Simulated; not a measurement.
# Ce2N2, LDA +U: a self-consistent calculation at fixed positions

Program: an electronic-structure code (development build), plane waves with its own PAW datasets. The cell is a known structure type with other elements put in, at an estimated volume. It was generated, and needn't be a real material.

## Input

Lengths are in Å, energies in eV and positions fractional. Keys for the starting density, mixing and convergence are left out.

```yaml
crystal:
  lattice:
    - [4.94869826, 2.47434913, 2.47434913]
    - [2.47434913, 4.94869826, 2.47434913]
    - [2.47434913, 2.47434913, 4.94869826]
  atoms:
    - { symbol: Ce, position: [0.0, 0.0, 0.0], spin: 1.0 }
    - { symbol: Ce, position: [0.5, 0.5, 0.5], spin: -1.0 }
    - { symbol: "N", position: [0.25, 0.25, 0.25] }
    - { symbol: "N", position: [0.75, 0.75, 0.75] }
kpoints:
  mp_grid: { grid: [6, 6, 6], shift: [0.5, 0.5, 0.5] }
magnetization:
  spin_polarized: true
scf:
  occupations: { method: fermi_dirac }
hamiltonian:
  pseudopotentials: { kind: paw }
  xc: lda
  hubbard:
    projectors: all-electron-ortho-atomic
    sites: [{ species: Ce, l: f, u_eff: 6.7 }]
basis:
  ecutwfc: 420
```

## Result

- Free energy: -13545.5116 eV per cell, -3386.3779 eV per atom (its zero depends on the PAW datasets)
- Energy extrapolated to zero smearing: -13545.4973 eV per cell
- Valence electrons: 34
- k-points at the start of the run: 28
- Spin: collinear
- Total spin moment of the cell: about 0.0 μB

Electrons near each atom are the smooth valence density's integral over a sphere (radii in Å: Ce 1.40, N 1.02). The spheres may overlap, only waves up to 11 Å⁻¹ are summed, and the values aren't ionic charges. The spin moments are the program's own, from other spheres that don't overlap.

| Atom | Electrons | Spin moment, μB |
|---|---|---|
| Ce 1 | 9.58 | 0.90 |
| Ce 2 | 9.58 | -0.90 |
| N 3 | 4.88 | 0.00 |
| N 4 | 4.88 | 0.00 |

Long-wave Fourier components of the smooth valence density, as its integral over the cell times exp(-iG·r), in electrons:

| h k l | d, Å | Re | Im |
|---|---|---|---|
| 0 1 1 | 2.857 | 1.81 | 0.00 |
| 1 0 1 | 2.857 | 1.81 | 0.00 |
| 1 1 0 | 2.857 | 1.81 | 0.00 |
| 2 2 2 | 2.857 | 1.81 | 0.00 |
| 1 1 2 | 2.474 | 12.1 | 0.00 |
| 1 2 1 | 2.474 | 12.1 | 0.00 |
| 2 1 1 | 2.474 | 12.1 | 0.00 |
| 0 1 -1 | 1.750 | 4.39 | 0.00 |
| 1 0 -1 | 1.750 | 4.39 | 0.00 |
| 1 -1 0 | 1.750 | 4.39 | 0.00 |
| 2 3 3 | 1.750 | 4.38 | 0.00 |
| 3 3 2 | 1.750 | 4.38 | 0.00 |
| 3 2 3 | 1.750 | 4.38 | 0.00 |
| 0 0 2 | 1.492 | -2.30 | 0.00 |

This state isn't known to be the ground state. An open f shell has many self-consistent states, and a run often ends in a higher one.
